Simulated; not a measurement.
# Ta4Cr4N4, r2SCAN: a self-consistent calculation at fixed positions

Program: an electronic-structure code (development build), plane waves with its own PAW datasets. The cell is disordered. It was generated, and needn't be a real material.

## Input

Lengths are in Å, energies in eV and positions fractional. Keys for the starting density, mixing and convergence are left out.

```yaml
crystal:
  lattice:
    - [5.425545, 0.849684, -0.281849]
    - [-0.081294, 4.727655, 0.060108]
    - [0.61512, -0.498054, 5.391007]
  atoms:
    - { symbol: Ta, position: [0.336415, 0.504952, 0.77821] }
    - { symbol: Ta, position: [0.886558, 0.213133, 0.235073] }
    - { symbol: Ta, position: [0.102496, 0.700422, 0.354089] }
    - { symbol: Ta, position: [0.562864, 0.679494, 0.180313] }
    - { symbol: Cr, position: [0.933113, 0.770531, 0.937959] }
    - { symbol: Cr, position: [0.534367, 0.011824, 0.843881] }
    - { symbol: Cr, position: [0.901375, 0.20943, 0.771255] }
    - { symbol: Cr, position: [0.730476, 0.615618, 0.594324] }
    - { symbol: "N", position: [0.131719, 0.299065, 0.513497] }
    - { symbol: "N", position: [0.389414, 0.303121, 0.124711] }
    - { symbol: "N", position: [0.477676, 0.260854, 0.394461] }
    - { symbol: "N", position: [0.405733, 0.866294, 0.532948] }
kpoints:
  mp_grid: { grid: [4, 4, 4], shift: [0.0, 0.0, 0.0] }
magnetization:
  spin_polarized: false
scf:
  occupations: { method: fermi_dirac, width: 0.0348 }
  lower_state_search: "off"
hamiltonian:
  pseudopotentials: { kind: paw }
  xc: r2scan
basis:
  ecutwfc: 500
```

## Result

- Free energy: -54838.0584 eV per cell, -4569.8382 eV per atom (its zero depends on the PAW datasets)
- Energy extrapolated to zero smearing: -54838.0372 eV per cell
- Valence electrons: 128
- k-points at the start of the run: 36
- Spin: not polarised

Electrons near each atom are the smooth valence density's integral over a sphere (radii in Å: Ta 1.40, Cr 1.40, N 1.02). The spheres may overlap, only waves up to 11 Å⁻¹ are summed, and the values aren't ionic charges.

| Atom | Electrons |
|---|---|
| Ta 1 | 11.69 |
| Ta 2 | 11.62 |
| Ta 3 | 11.70 |
| Ta 4 | 11.82 |
| Cr 5 | 14.25 |
| Cr 6 | 14.32 |
| Cr 7 | 14.05 |
| Cr 8 | 14.36 |
| N 9 | 5.03 |
| N 10 | 5.02 |
| N 11 | 4.82 |
| N 12 | 5.01 |

Long-wave Fourier components of the smooth valence density, as its integral over the cell times exp(-iG·r), in electrons:

| h k l | d, Å | Re | Im |
|---|---|---|---|
| 1 0 0 | 5.438 | 0.57 | 13.5 |
| 0 0 1 | 5.422 | 1.51 | 11.6 |
| 0 1 0 | 4.666 | -7.10 | 7.07 |
| 1 0 1 | 3.957 | -6.28 | 2.65 |
| 1 1 0 | 3.818 | -2.67 | 1.21 |
| 1 0 -1 | 3.732 | 5.38 | 6.53 |
| 0 1 -1 | 3.701 | 8.37 | -3.14 |
| 0 1 1 | 3.392 | 12.7 | 5.43 |
| 1 -1 0 | 3.317 | 0.98 | 7.84 |
| 1 1 -1 | 3.168 | 1.82 | 22.0 |
| 1 1 1 | 3.077 | -0.07 | 6.25 |
| 1 -1 1 | 2.962 | -4.09 | 0.85 |
| 2 0 0 | 2.719 | 16.2 | 13.9 |
| 1 -1 -1 | 2.713 | 6.78 | 4.99 |

This state isn't known to be the ground state.
